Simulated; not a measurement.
# Be2Ba2Na2H8Cl2N4Zn, r2SCAN: a self-consistent calculation at fixed positions

Program: an electronic-structure code (development build), plane waves with its own PAW datasets. The cell is a stack of two films. It was generated, and needn't be a real material.

## Input

Lengths are in Å, energies in eV and positions fractional. Keys for the starting density, mixing and convergence are left out.

```yaml
crystal:
  lattice:
    - [4.259618, -0.06996, 0.044808]
    - [0.492549, 6.793034, -0.150159]
    - [0.111335, -0.251131, 10.697738]
  atoms:
    - { symbol: Be, position: [0.565295, 0.44836, 0.355462] }
    - { symbol: Be, position: [0.065098, 0.455875, 0.120235] }
    - { symbol: Ba, position: [0.567518, 0.114024, 0.118099] }
    - { symbol: Ba, position: [0.063434, 0.796818, 0.360045] }
    - { symbol: Na, position: [0.561807, 0.668415, 0.119277] }
    - { symbol: Na, position: [0.059426, 0.233823, 0.357852] }
    - { symbol: H, position: [0.720618, 0.173738, 0.739775] }
    - { symbol: H, position: [0.723539, 0.817486, 0.58513] }
    - { symbol: H, position: [0.787739, 0.519572, 0.739365] }
    - { symbol: H, position: [0.808409, 0.873964, 0.895625] }
    - { symbol: Cl, position: [0.335225, 0.154198, 0.872875] }
    - { symbol: Cl, position: [0.189139, 0.530691, 0.603638] }
    - { symbol: "N", position: [0.841813, 0.067454, 0.670598] }
    - { symbol: "N", position: [0.591969, 0.964265, 0.625568] }
    - { symbol: "N", position: [0.68646, 0.618902, 0.806596] }
    - { symbol: "N", position: [0.953741, 0.719214, 0.853877] }
    - { symbol: H, position: [0.858722, 0.20294, 0.61178] }
    - { symbol: H, position: [0.48649, 0.075367, 0.554877] }
    - { symbol: H, position: [0.65874, 0.486689, 0.866043] }
    - { symbol: H, position: [0.032135, 0.611731, 0.924071] }
    - { symbol: Zn, position: [0.262607, 0.842558, 0.738786] }
kpoints:
  mp_grid: { grid: [4, 3, 2], shift: [0.0, 0.0, 0.5] }
magnetization:
  spin_polarized: false
scf:
  occupations: { method: fermi_dirac, width: 0.0219 }
  lower_state_search: "off"
hamiltonian:
  pseudopotentials: { kind: paw }
  xc: r2scan
basis:
  ecutwfc: 500
```

## Result

- Free energy: -22248.8893 eV per cell, -1059.4709 eV per atom (its zero depends on the PAW datasets)
- Energy extrapolated to zero smearing: -22248.8871 eV per cell
- Valence electrons: 96
- k-points at the start of the run: 12
- Spin: not polarised

Electrons near each atom are the smooth valence density's integral over a sphere (radii in Å: Be 1.31, Ba 1.40, Na 1.40, H 0.66, Cl 1.28, N 1.02, Zn 1.40). The spheres may overlap, only waves up to 11 Å⁻¹ are summed, and the values aren't ionic charges.

| Atom | Electrons |
|---|---|
| Be 1 | 1.37 |
| Be 2 | 1.42 |
| Ba 3 | 7.43 |
| Ba 4 | 7.41 |
| Na 5 | 8.44 |
| Na 6 | 8.45 |
| H 7 | 0.83 |
| H 8 | 0.73 |
| H 9 | 0.95 |
| H 10 | 0.66 |
| Cl 11 | 6.26 |
| Cl 12 | 6.22 |
| N 13 | 5.40 |
| N 14 | 5.36 |
| N 15 | 5.38 |
| N 16 | 5.25 |
| H 17 | 0.77 |
| H 18 | 0.72 |
| H 19 | 0.78 |
| H 20 | 0.80 |
| Zn 21 | 11.30 |

Long-wave Fourier components of the smooth valence density, as its integral over the cell times exp(-iG·r), in electrons:

| h k l | d, Å | Re | Im |
|---|---|---|---|
| 0 0 1 | 10.688 | -0.87 | 12.9 |
| 0 1 0 | 6.795 | 9.53 | 12.3 |
| 0 1 -1 | 5.857 | 8.32 | -3.56 |
| 0 1 1 | 5.618 | -14.2 | 8.94 |
| 0 0 2 | 5.344 | -18.0 | -2.56 |
| 0 1 -2 | 4.297 | -9.39 | -5.87 |
| 1 0 0 | 4.253 | -0.07 | -4.31 |
| 0 1 2 | 4.110 | -1.36 | -10.7 |
| 1 0 1 | 3.984 | -9.94 | 4.66 |
| 1 0 -1 | 3.919 | -16.6 | 6.91 |
| 1 1 0 | 3.700 | -2.00 | -4.01 |
| 0 0 3 | 3.562 | 3.00 | -13.4 |
| 1 -1 0 | 3.516 | -3.48 | 0.87 |
| 1 1 -1 | 3.501 | -1.73 | -5.22 |

This state isn't known to be the ground state.
